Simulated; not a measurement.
# Br6Ho2Cs2, r2SCAN: a self-consistent calculation at fixed positions

Program: an electronic-structure code (development build), plane waves with its own PAW datasets. The cell is a known structure type with other elements put in, then strained and with its atoms displaced. It was generated, and needn't be a real material.

## Input

Lengths are in Å, energies in eV and positions fractional. Keys for the starting density, mixing and convergence are left out.

```yaml
crystal:
  lattice:
    - [3.918403, 6.767753, 0.04674]
    - [-3.992795, 6.810703, -0.058297]
    - [0.087215, -0.00554, 6.412433]
  atoms:
    - { symbol: Br, position: [0.164119, 0.156696, 0.26213] }
    - { symbol: Br, position: [0.82791, 0.314359, 0.743032] }
    - { symbol: Br, position: [0.657496, 0.170143, 0.268711] }
    - { symbol: Br, position: [0.820219, 0.847227, 0.731783] }
    - { symbol: Br, position: [0.160942, 0.695489, 0.25989] }
    - { symbol: Br, position: [0.322287, 0.842565, 0.743084] }
    - { symbol: Ho, position: [0.98133, 0.00388, 0.99739] }
    - { symbol: Ho, position: [0.989751, 0.020188, 0.480436] }
    - { symbol: Cs, position: [0.365588, 0.323403, 0.753548] }
    - { symbol: Cs, position: [0.665815, 0.673039, 0.263371] }
kpoints:
  mp_grid: { grid: [3, 3, 3], shift: [0.5, 0.0, 0.5] }
magnetization:
  spin_polarized: false
scf:
  occupations: { method: fermi_dirac }
  lower_state_search: standard
hamiltonian:
  pseudopotentials: { kind: paw }
  xc: r2scan
basis:
  ecutwfc: 500
```

## Result

- Free energy: -50804.6532 eV per cell, -5080.4653 eV per atom (its zero depends on the PAW datasets)
- Energy extrapolated to zero smearing: -50804.2500 eV per cell
- Valence electrons: 102
- k-points at the start of the run: 14
- Spin: not polarised

Electrons near each atom are the smooth valence density's integral over a sphere (radii in Å: Br 1.40, Ho 1.40, Cs 1.40). The spheres may overlap, only waves up to 11 Å⁻¹ are summed, and the values aren't ionic charges.

| Atom | Electrons |
|---|---|
| Br 1 | 6.25 |
| Br 2 | 6.26 |
| Br 3 | 6.22 |
| Br 4 | 6.20 |
| Br 5 | 6.24 |
| Br 6 | 6.17 |
| Ho 7 | 19.15 |
| Ho 8 | 19.31 |
| Cs 9 | 6.67 |
| Cs 10 | 6.67 |

Long-wave Fourier components of the smooth valence density, as its integral over the cell times exp(-iG·r), in electrons:

| h k l | d, Å | Re | Im |
|---|---|---|---|
| 0 1 0 | 6.867 | 39.9 | -3.08 |
| 1 0 0 | 6.802 | 35.1 | 4.31 |
| 1 1 0 | 6.789 | 39.1 | 1.09 |
| 0 0 1 | 6.411 | -2.98 | -1.91 |
| 0 1 -1 | 4.743 | -2.38 | 2.85 |
| 1 0 1 | 4.718 | 0.01 | -2.96 |
| 1 1 -1 | 4.665 | 2.15 | 3.64 |
| 1 1 1 | 4.657 | -2.16 | 1.52 |
| 0 1 1 | 4.631 | 1.61 | -0.24 |
| 1 0 -1 | 4.614 | -0.23 | 2.93 |
| 1 -1 0 | 3.954 | 31.9 | 3.39 |
| 1 2 0 | 3.947 | 32.6 | -2.75 |
| 2 1 0 | 3.910 | 31.6 | 0.56 |
| 0 2 0 | 3.433 | 13.5 | -3.92 |

This state isn't known to be the ground state.
